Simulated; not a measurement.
# Cu4Ho4S8, PBE: a self-consistent calculation at fixed positions

Program: an electronic-structure code (development build), plane waves with its own PAW datasets. The cell is a known structure type with other elements put in, then strained and with its atoms displaced. It was generated, and needn't be a real material.

## Input

Lengths are in Å, energies in eV and positions fractional. Keys for the starting density, mixing and convergence are left out.

```yaml
crystal:
  lattice:
    - [6.542594, -0.014438, -0.008575]
    - [-0.015829, 7.137071, 0.024998]
    - [-0.996864, 0.025843, 6.757957]
  atoms:
    - { symbol: Cu, position: [0.404752, 0.126554, 0.413567] }
    - { symbol: Cu, position: [0.594685, 0.648695, 0.0384] }
    - { symbol: Cu, position: [0.594396, 0.85305, 0.574463] }
    - { symbol: Cu, position: [0.413024, 0.337706, 0.939594] }
    - { symbol: Ho, position: [0.800701, 0.052047, 0.175005] }
    - { symbol: Ho, position: [0.212972, 0.548694, 0.304843] }
    - { symbol: Ho, position: [0.207528, 0.917454, 0.80487] }
    - { symbol: Ho, position: [0.833147, 0.439578, 0.702971] }
    - { symbol: S, position: [0.417503, 0.641746, 0.723194] }
    - { symbol: S, position: [0.568649, 0.118777, 0.830192] }
    - { symbol: S, position: [0.598014, 0.379693, 0.306001] }
    - { symbol: S, position: [0.39133, 0.859203, 0.219242] }
    - { symbol: S, position: [0.083277, 0.192925, 0.523495] }
    - { symbol: S, position: [0.875239, 0.739187, 0.016069] }
    - { symbol: S, position: [0.936982, 0.775394, 0.530157] }
    - { symbol: S, position: [0.076374, 0.267828, 5.2e-05] }
kpoints:
  mp_grid: { grid: [3, 3, 3], shift: [0.5, 0.5, 0.5] }
magnetization:
  spin_polarized: false
scf:
  occupations: { method: fermi_dirac }
  lower_state_search: "off"
hamiltonian:
  pseudopotentials: { kind: paw }
  xc: pbe
basis:
  ecutwfc: 420
```

## Result

- Free energy: -79003.0020 eV per cell, -4937.6876 eV per atom (its zero depends on the PAW datasets)
- Energy extrapolated to zero smearing: -79001.6050 eV per cell
- Valence electrons: 208
- k-points at the start of the run: 14
- Spin: not polarised

Electrons near each atom are the smooth valence density's integral over a sphere (radii in Å: Cu 1.40, Ho 1.40, S 1.32). The spheres may overlap, only waves up to 11 Å⁻¹ are summed, and the values aren't ionic charges.

| Atom | Electrons |
|---|---|
| Cu 1 | 18.53 |
| Cu 2 | 19.01 |
| Cu 3 | 18.57 |
| Cu 4 | 18.74 |
| Ho 5 | 18.92 |
| Ho 6 | 18.84 |
| Ho 7 | 19.00 |
| Ho 8 | 18.84 |
| S 9 | 5.51 |
| S 10 | 5.55 |
| S 11 | 5.33 |
| S 12 | 5.43 |
| S 13 | 5.34 |
| S 14 | 5.66 |
| S 15 | 5.38 |
| S 16 | 5.40 |

Long-wave Fourier components of the smooth valence density, as the integral over the cell of the density times exp(-iG·r), in electrons:

| h k l | d, Å | Re | Im |
|---|---|---|---|
| 0 1 0 | 7.137 | 3.92 | 3.88 |
| 0 0 1 | 6.756 | 6.71 | 3.32 |
| 1 0 0 | 6.471 | -34.8 | -1.61 |
| 1 0 -1 | 5.060 | -0.98 | 2.07 |
| 0 1 1 | 4.924 | -19.7 | -3.85 |
| 0 1 -1 | 4.889 | -8.21 | -0.08 |
| 1 -1 0 | 4.802 | 3.82 | 2.14 |
| 1 1 0 | 4.786 | -11.4 | -2.64 |
| 1 0 1 | 4.364 | -6.63 | 8.29 |
| 1 -1 -1 | 4.143 | -1.87 | 3.92 |
| 1 1 -1 | 4.113 | -11.4 | 4.38 |
| 1 1 1 | 3.727 | 69.6 | 1.61 |
| 1 -1 1 | 3.719 | 64.7 | -4.49 |
| 0 2 0 | 3.568 | 13.0 | 3.10 |

This state isn't known to be the ground state. Spin polarisation was switched off, and a magnetic state may lie much lower.
